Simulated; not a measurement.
# Cs2SbAgCl6, HSE06: a self-consistent calculation at fixed positions

Program: an electronic-structure code (development build), plane waves with its own PAW datasets. The cell matches entry 1546185 of the Crystallography Open Database, at 0.975 times its volume per atom.

## Input

Lengths are in Å, energies in eV and positions fractional. Keys for the starting density, mixing and convergence are left out.

```yaml
crystal:
  lattice:
    - [0.0, 5.287394, 5.287394]
    - [5.287394, 0.0, 5.287394]
    - [5.287394, 5.287394, 0.0]
  atoms:
    - { symbol: Cs, position: [0.25, 0.25, 0.25] }
    - { symbol: Cs, position: [0.75, 0.75, 0.75] }
    - { symbol: Sb, position: [0.0, 0.0, 0.0] }
    - { symbol: Ag, position: [0.5, 0.5, 0.5] }
    - { symbol: Cl, position: [0.75373, 0.24627, 0.24627] }
    - { symbol: Cl, position: [0.24627, 0.75373, 0.24627] }
    - { symbol: Cl, position: [0.24627, 0.75373, 0.75373] }
    - { symbol: Cl, position: [0.75373, 0.24627, 0.75373] }
    - { symbol: Cl, position: [0.24627, 0.24627, 0.75373] }
    - { symbol: Cl, position: [0.75373, 0.75373, 0.24627] }
kpoints:
  mp_grid: { grid: [2, 2, 2], shift: [0, 0, 0] }
magnetization:
  spin_polarized: false
scf:
  occupations: { method: methfessel_paxton, width: 0.0222 }
hamiltonian:
  pseudopotentials: { kind: paw }
  xc: hse06
basis:
  ecutwfc: 420
```

## Result

The hybrid ran on the mesh above. Its free energy and density were then corrected to a 3×3×3 mesh, by adding the change that a PBE run showed between the two meshes.

- Free energy: -31928.1277 eV per cell, -3192.8128 eV per atom (its zero depends on the PAW datasets)
- Valence electrons: 94
- k-points at the start of the run: 3
- Spin: not polarised

Electrons near each atom are the smooth valence density's integral over a sphere (radii in Å: Cs 1.40, Sb 1.40, Ag 1.40, Cl 1.28). The spheres may overlap, only waves up to 11 Å⁻¹ are summed, and the values aren't ionic charges.

| Atom | Electrons |
|---|---|
| Cs 1 | 6.67 |
| Cs 2 | 6.67 |
| Sb 3 | 12.82 |
| Ag 4 | 17.91 |
| Cl 5 | 6.25 |
| Cl 6 | 6.25 |
| Cl 7 | 6.25 |
| Cl 8 | 6.25 |
| Cl 9 | 6.25 |
| Cl 10 | 6.25 |

Long-wave Fourier components of the smooth valence density, as its integral over the cell times exp(-iG·r), in electrons:

| h k l | d, Å | Re | Im |
|---|---|---|---|
| 0 0 1 | 6.105 | -3.50 | 0.00 |
| 0 1 0 | 6.105 | -3.50 | 0.00 |
| 1 0 0 | 6.105 | -3.50 | 0.00 |
| 1 1 1 | 6.105 | -3.50 | 0.00 |
| 0 1 1 | 5.287 | 27.7 | 0.00 |
| 1 0 1 | 5.287 | 27.7 | 0.00 |
| 1 1 0 | 5.287 | 27.7 | 0.00 |
| 0 1 -1 | 3.739 | 24.0 | 0.00 |
| 1 0 -1 | 3.739 | 24.0 | 0.00 |
| 1 1 2 | 3.739 | 24.0 | 0.00 |
| 1 2 1 | 3.739 | 24.0 | 0.00 |
| 1 -1 0 | 3.739 | 24.0 | 0.00 |
| 2 1 1 | 3.739 | 24.0 | 0.00 |
| 0 1 2 | 3.188 | -4.24 | 0.00 |

This state isn't known to be the ground state.
